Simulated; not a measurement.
# W2Se4, HSE06: a self-consistent calculation at fixed positions

Program: an electronic-structure code (development build), plane waves with its own PAW datasets. The cell is a known structure type with other elements put in, at an estimated volume. It was generated, and needn't be a real material.

## Input

Lengths are in Å, energies in eV and positions fractional. Keys for the starting density, mixing and convergence are left out.

```yaml
crystal:
  lattice:
    - [1.64712241, 2.85289864, 0.0]
    - [-1.64712241, 2.85289864, 0.0]
    - [0.0, 0.0, 12.87421915]
  atoms:
    - { symbol: W, position: [0.33333, 0.33334, 0.25] }
    - { symbol: W, position: [0.66666, 0.66667, 0.75] }
    - { symbol: Se, position: [0.33333, 0.33334, 0.6225] }
    - { symbol: Se, position: [0.66666, 0.66667, 0.1225] }
    - { symbol: Se, position: [0.33333, 0.33334, 0.8775] }
    - { symbol: Se, position: [0.66667, 0.66667, 0.3775] }
kpoints:
  mp_grid: { grid: [2, 2, 1], shift: [0, 0, 0] }
magnetization:
  spin_polarized: false
scf:
  occupations: { method: fermi_dirac }
hamiltonian:
  pseudopotentials: { kind: paw }
  xc: hse06
basis:
  ecutwfc: 420
```

## Result

The hybrid ran on the mesh above. Its free energy and density were then corrected to a 6×6×2 mesh, by adding the change that a PBE run showed between the two meshes.

- Free energy: -42657.4194 eV per cell, -7109.5699 eV per atom (its zero depends on the PAW datasets)
- Valence electrons: 92
- k-points at the start of the run: 2
- Spin: not polarised

Electrons near each atom are the smooth valence density's integral over a sphere (radii in Å: W 1.40, Se 1.40). The spheres may overlap, only waves up to 11 Å⁻¹ are summed, and the values aren't ionic charges.

| Atom | Electrons |
|---|---|
| W 1 | 12.63 |
| W 2 | 12.63 |
| Se 3 | 15.31 |
| Se 4 | 15.31 |
| Se 5 | 15.31 |
| Se 6 | 15.31 |

Long-wave Fourier components of the smooth valence density, as its integral over the cell times exp(-iG·r), in electrons:

| h k l | d, Å | Re | Im |
|---|---|---|---|
| 0 0 2 | 6.437 | -22.0 | 0.00 |
| 0 0 4 | 3.219 | -29.5 | 0.00 |
| 0 1 0 | 2.853 | -28.0 | 0.00 |
| 1 0 0 | 2.853 | -28.0 | 0.00 |
| 1 1 0 | 2.853 | -28.0 | 0.00 |
| 0 1 1 | 2.785 | 13.4 | 0.00 |
| 0 1 -1 | 2.785 | -13.4 | 0.00 |
| 1 0 1 | 2.785 | 13.4 | 0.00 |
| 1 0 -1 | 2.785 | -13.4 | 0.00 |
| 1 1 1 | 2.785 | -13.4 | 0.00 |
| 1 1 -1 | 2.785 | 13.4 | 0.00 |
| 0 1 2 | 2.608 | 5.40 | 0.00 |
| 0 1 -2 | 2.608 | 5.40 | 0.00 |
| 1 0 2 | 2.608 | 5.40 | 0.00 |

This state isn't known to be the ground state.
